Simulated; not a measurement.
# Ca2Ni2Ga4, PBEsol: a self-consistent calculation at fixed positions

Program: an electronic-structure code (development build), plane waves with its own PAW datasets. The cell matches entry 8103269 of the Crystallography Open Database, at 1.025 times its volume per atom.

## Input

Lengths are in Å, energies in eV and positions fractional. Keys for the starting density, mixing and convergence are left out.

```yaml
crystal:
  lattice:
    - [4.09186, 0.0, 0.0]
    - [2.04593, -5.225446, 0.0]
    - [0.0, 0.0, -7.017614]
  atoms:
    - { symbol: Ca, position: [0.4421, 0.1158, 0.25] }
    - { symbol: Ca, position: [0.5579, 0.8842, 0.75] }
    - { symbol: Ni, position: [0.2814, 0.4372, 0.75] }
    - { symbol: Ni, position: [0.7186, 0.5628, 0.25] }
    - { symbol: Ga, position: [0.1608, 0.6784, 0.4432] }
    - { symbol: Ga, position: [0.8392, 0.3216, 0.9432] }
    - { symbol: Ga, position: [0.8392, 0.3216, 0.5568] }
    - { symbol: Ga, position: [0.1608, 0.6784, 0.0568] }
kpoints:
  mp_grid: { grid: [5, 4, 3], shift: [0.5, 0.0, 0.0] }
magnetization:
  spin_polarized: false
scf:
  occupations: { method: gaussian, width: 0.0326 }
  lower_state_search: "off"
hamiltonian:
  pseudopotentials: { kind: paw }
  xc: pbesol
basis:
  ecutwfc: 420
```

## Result

- Free energy: -30174.2370 eV per cell, -3771.7796 eV per atom (its zero depends on the PAW datasets)
- Energy extrapolated to zero smearing: -30174.2361 eV per cell
- Valence electrons: 108
- k-points at the start of the run: 22
- Spin: not polarised

Electrons near each atom are the smooth valence density's integral over a sphere (radii in Å: Ca 1.40, Ni 1.38, Ga 1.40). The spheres may overlap, only waves up to 11 Å⁻¹ are summed, and the values aren't ionic charges.

| Atom | Electrons |
|---|---|
| Ca 1 | 8.49 |
| Ca 2 | 8.49 |
| Ni 3 | 17.76 |
| Ni 4 | 17.76 |
| Ga 5 | 12.08 |
| Ga 6 | 12.08 |
| Ga 7 | 12.08 |
| Ga 8 | 12.08 |

Long-wave Fourier components of the smooth valence density, as its integral over the cell times exp(-iG·r), in electrons:

| h k l | d, Å | Re | Im |
|---|---|---|---|
| 0 1 0 | 5.225 | -38.1 | 0.00 |
| 0 1 1 | 4.191 | 15.8 | 0.00 |
| 0 1 -1 | 4.191 | -15.8 | 0.00 |
| 1 0 0 | 3.810 | 3.34 | 0.00 |
| 1 1 0 | 3.810 | 3.34 | 0.00 |
| 0 0 2 | 3.509 | -12.1 | 0.00 |
| 1 0 1 | 3.349 | 12.4 | 0.00 |
| 1 0 -1 | 3.349 | -12.4 | 0.00 |
| 1 1 1 | 3.349 | -12.4 | 0.00 |
| 1 1 -1 | 3.349 | 12.4 | 0.00 |
| 0 1 2 | 2.913 | 4.92 | 0.00 |
| 0 1 -2 | 2.913 | 4.92 | 0.00 |
| 1 2 0 | 2.652 | -23.9 | 0.00 |
| 1 -1 0 | 2.652 | -23.9 | 0.00 |

This state isn't known to be the ground state.
